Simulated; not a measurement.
# K4Pd2Si6, r2SCAN: a self-consistent calculation at fixed positions

Program: an electronic-structure code (development build), plane waves with its own PAW datasets. The cell is a known structure type with other elements put in, at an estimated volume. It was generated, and needn't be a real material.

## Input

Lengths are in Å, energies in eV and positions fractional. Keys for the starting density, mixing and convergence are left out.

```yaml
crystal:
  lattice:
    - [4.21679291, 7.30369768, 0.0]
    - [-4.21679291, 7.30369768, 0.0]
    - [0.0, 0.0, 4.41894421]
  atoms:
    - { symbol: K, position: [0.5, 0.5, 0.0] }
    - { symbol: K, position: [0.5, 0.0, 0.0] }
    - { symbol: K, position: [0.0, 0.5, 0.0] }
    - { symbol: Pd, position: [0.3333, 0.3334, 0.5] }
    - { symbol: Pd, position: [0.6666, 0.6667, 0.5] }
    - { symbol: Si, position: [0.16376, 0.16376, 0.5] }
    - { symbol: Si, position: [0.83624, 0.32752, 0.5] }
    - { symbol: Si, position: [0.67248, 0.16376, 0.5] }
    - { symbol: Si, position: [0.83624, 0.83624, 0.5] }
    - { symbol: Si, position: [0.16376, 0.67248, 0.5] }
    - { symbol: Si, position: [0.32752, 0.83624, 0.5] }
    - { symbol: K, position: [0.0, 0.0, 0.0] }
kpoints:
  mp_grid: { grid: [3, 3, 4], shift: [0.0, 0.0, 0.5] }
magnetization:
  spin_polarized: false
scf:
  occupations: { method: fermi_dirac }
  lower_state_search: "off"
hamiltonian:
  pseudopotentials: { kind: paw }
  xc: r2scan
basis:
  ecutwfc: 500
```

## Result

- Free energy: -23975.8087 eV per cell, -1997.9841 eV per atom (its zero depends on the PAW datasets)
- Energy extrapolated to zero smearing: -23975.7222 eV per cell
- Valence electrons: 96
- k-points at the start of the run: 8
- Spin: not polarised

Electrons near each atom are the smooth valence density's integral over a sphere (radii in Å: K 1.40, Pd 1.40, Si 1.40). The spheres may overlap, only waves up to 11 Å⁻¹ are summed, and the values aren't ionic charges.

| Atom | Electrons |
|---|---|
| K 1 | 7.92 |
| K 2 | 7.92 |
| K 3 | 7.92 |
| Pd 4 | 17.37 |
| Pd 5 | 17.37 |
| Si 6 | 3.33 |
| Si 7 | 3.33 |
| Si 8 | 3.33 |
| Si 9 | 3.33 |
| Si 10 | 3.33 |
| Si 11 | 3.33 |
| K 12 | 7.96 |

Long-wave Fourier components of the smooth valence density, as its integral over the cell times exp(-iG·r), in electrons:

| h k l | d, Å | Re | Im |
|---|---|---|---|
| 0 1 0 | 7.304 | -13.0 | 0.01 |
| 1 0 0 | 7.304 | -13.0 | -0.01 |
| 1 1 0 | 7.304 | -13.0 | 0.00 |
| 0 0 1 | 4.419 | -16.4 | 0.00 |
| 1 -1 0 | 4.217 | 24.5 | 0.02 |
| 2 1 0 | 4.217 | 24.5 | 0.01 |
| 1 2 0 | 4.217 | 24.5 | -0.01 |
| 0 1 1 | 3.781 | 11.6 | 0.00 |
| 0 1 -1 | 3.781 | 11.6 | 0.00 |
| 1 0 1 | 3.781 | 11.6 | 0.00 |
| 1 0 -1 | 3.781 | 11.6 | 0.00 |
| 1 1 1 | 3.781 | 11.6 | 0.00 |
| 1 1 -1 | 3.781 | 11.6 | 0.00 |
| 0 2 0 | 3.652 | 5.29 | 0.01 |

This state isn't known to be the ground state.
